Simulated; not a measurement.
# Co5Sr2O9, PBE: a self-consistent calculation at fixed positions

Program: an electronic-structure code (development build), plane waves with its own PAW datasets. The cell is a known structure type with other elements put in, at an estimated volume. It was generated, and needn't be a real material.

## Input

Lengths are in Å, energies in eV and positions fractional. Keys for the starting density, mixing and convergence are left out.

```yaml
crystal:
  lattice:
    - [4.00608, 0.0, 0.0]
    - [0.0, 4.00608, 0.0]
    - [0.0, 0.0, 11.65187]
  atoms:
    - { symbol: Co, position: [0.0, 0.5, 0.5], spin: 3.0 }
    - { symbol: Co, position: [0.5, 0.0, 0.5], spin: 3.0 }
    - { symbol: Co, position: [0.5, 0.5, 0.3346], spin: 3.0 }
    - { symbol: Co, position: [0.5, 0.5, 0.6654], spin: 3.0 }
    - { symbol: Co, position: [0.5, 0.5, 0.0], spin: 3.0 }
    - { symbol: Sr, position: [0.0, 0.0, 0.169] }
    - { symbol: Sr, position: [0.0, 0.0, 0.831] }
    - { symbol: O, position: [0.0, 0.0, 0.5] }
    - { symbol: O, position: [0.0, 0.5, 0.3218] }
    - { symbol: O, position: [0.5, 0.0, 0.3218] }
    - { symbol: O, position: [0.0, 0.5, 0.6782] }
    - { symbol: O, position: [0.5, 0.0, 0.6782] }
    - { symbol: O, position: [0.5, 0.5, 0.1591] }
    - { symbol: O, position: [0.5, 0.5, 0.8409] }
    - { symbol: O, position: [0.0, 0.5, 0.0] }
    - { symbol: O, position: [0.5, 0.0, 0.0] }
kpoints:
  mp_grid: { grid: [5, 5, 2], shift: [0.5, 0.5, 0.0] }
magnetization:
  spin_polarized: true
scf:
  occupations: { method: fermi_dirac }
hamiltonian:
  pseudopotentials: { kind: paw }
  xc: pbe
basis:
  ecutwfc: 420
```

## Result

- Free energy: -37823.9110 eV per cell, -2363.9944 eV per atom (its zero depends on the PAW datasets)
- Energy extrapolated to zero smearing: -37823.6585 eV per cell
- Valence electrons: 159
- k-points at the start of the run: 12
- Spin: collinear
- Total spin moment of the cell: about 12.1 μB

Electrons near each atom are the smooth valence density's integral over a sphere (radii in Å: Co 1.39, Sr 1.40, O 0.95). The spheres may overlap, only waves up to 11 Å⁻¹ are summed, and the values aren't ionic charges. The spin moments are the program's own, from other spheres that don't overlap.

| Atom | Electrons | Spin moment, μB |
|---|---|---|
| Co 1 | 16.63 | 1.73 |
| Co 2 | 16.63 | 1.73 |
| Co 3 | 16.76 | 2.10 |
| Co 4 | 16.76 | 2.10 |
| Co 5 | 17.33 | 1.90 |
| Sr 6 | 8.03 | 0.01 |
| Sr 7 | 8.03 | 0.01 |
| O 8 | 5.61 | 0.19 |
| O 9 | 5.60 | 0.18 |
| O 10 | 5.60 | 0.18 |
| O 11 | 5.60 | 0.18 |
| O 12 | 5.60 | 0.18 |
| O 13 | 5.60 | 0.29 |
| O 14 | 5.60 | 0.29 |
| O 15 | 5.58 | 0.21 |
| O 16 | 5.58 | 0.21 |

Long-wave Fourier components of the smooth valence density, as its integral over the cell times exp(-iG·r), in electrons:

| h k l | d, Å | Re | Im |
|---|---|---|---|
| 0 0 1 | 11.652 | -22.2 | 0.00 |
| 0 0 2 | 5.826 | 21.3 | 0.00 |
| 0 1 0 | 4.006 | -34.6 | 0.00 |
| 1 0 0 | 4.006 | -34.6 | 0.00 |
| 0 0 3 | 3.884 | 16.5 | 0.00 |
| 0 1 1 | 3.788 | -4.35 | 0.00 |
| 0 1 -1 | 3.788 | -4.35 | 0.00 |
| 1 0 1 | 3.788 | -4.35 | 0.00 |
| 1 0 -1 | 3.788 | -4.35 | 0.00 |
| 0 1 2 | 3.301 | 2.74 | 0.00 |
| 0 1 -2 | 3.301 | 2.74 | 0.00 |
| 1 0 2 | 3.301 | 2.74 | 0.00 |
| 1 0 -2 | 3.301 | 2.74 | 0.00 |
| 0 0 4 | 2.913 | 23.0 | 0.00 |

This state isn't known to be the ground state.
